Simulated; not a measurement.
# AgC, PBE: a self-consistent calculation at fixed positions

Program: an electronic-structure code (development build), plane waves with its own PAW datasets. The cell is a known structure type with other elements put in, at an estimated volume. It was generated, and needn't be a real material.

## Input

Lengths are in Å, energies in eV and positions fractional. Keys for the starting density, mixing and convergence are left out.

```yaml
crystal:
  lattice:
    - [3.633937, 0.0, 0.0]
    - [0.0, 3.633937, 0.0]
    - [0.0, 0.0, 3.633937]
  atoms:
    - { symbol: Ag, position: [0.0, 0.0, 0.0] }
    - { symbol: C, position: [0.5, 0.5, 0.5] }
kpoints:
  mp_grid: { grid: [5, 5, 5], shift: [0.5, 0.5, 0.5] }
magnetization:
  spin_polarized: false
scf:
  occupations: { method: fermi_dirac, width: 0.0102 }
  lower_state_search: "off"
hamiltonian:
  pseudopotentials: { kind: paw }
  xc: pbe
basis:
  ecutwfc: 420
```

## Result

- Free energy: -7834.4902 eV per cell, -3917.2451 eV per atom (its zero depends on the PAW datasets)
- Energy extrapolated to zero smearing: -7834.4895 eV per cell
- Valence electrons: 23
- k-points at the start of the run: 10
- Spin: not polarised

Electrons near each atom are the smooth valence density's integral over a sphere (radii in Å: Ag 1.40, C 1.06). The spheres may overlap, only waves up to 11 Å⁻¹ are summed, and the values aren't ionic charges.

| Atom | Electrons |
|---|---|
| Ag 1 | 17.67 |
| C 2 | 2.88 |

Long-wave Fourier components of the smooth valence density, as its integral over the cell times exp(-iG·r), in electrons:

| h k l | d, Å | Re | Im |
|---|---|---|---|
| 0 0 1 | 3.634 | 11.6 | 0.00 |
| 0 1 0 | 3.634 | 11.6 | 0.00 |
| 1 0 0 | 3.634 | 11.6 | 0.00 |
| 0 1 1 | 2.570 | 12.8 | 0.00 |
| 0 1 -1 | 2.570 | 12.8 | 0.00 |
| 1 0 1 | 2.570 | 12.8 | 0.00 |
| 1 0 -1 | 2.570 | 12.8 | 0.00 |
| 1 1 0 | 2.570 | 12.8 | 0.00 |
| 1 -1 0 | 2.570 | 12.8 | 0.00 |
| 1 1 1 | 2.098 | 7.89 | 0.00 |
| 1 1 -1 | 2.098 | 7.89 | 0.00 |
| 1 -1 1 | 2.098 | 7.89 | 0.00 |
| 1 -1 -1 | 2.098 | 7.89 | 0.00 |
| 0 0 2 | 1.817 | 8.12 | 0.00 |

This state isn't known to be the ground state.
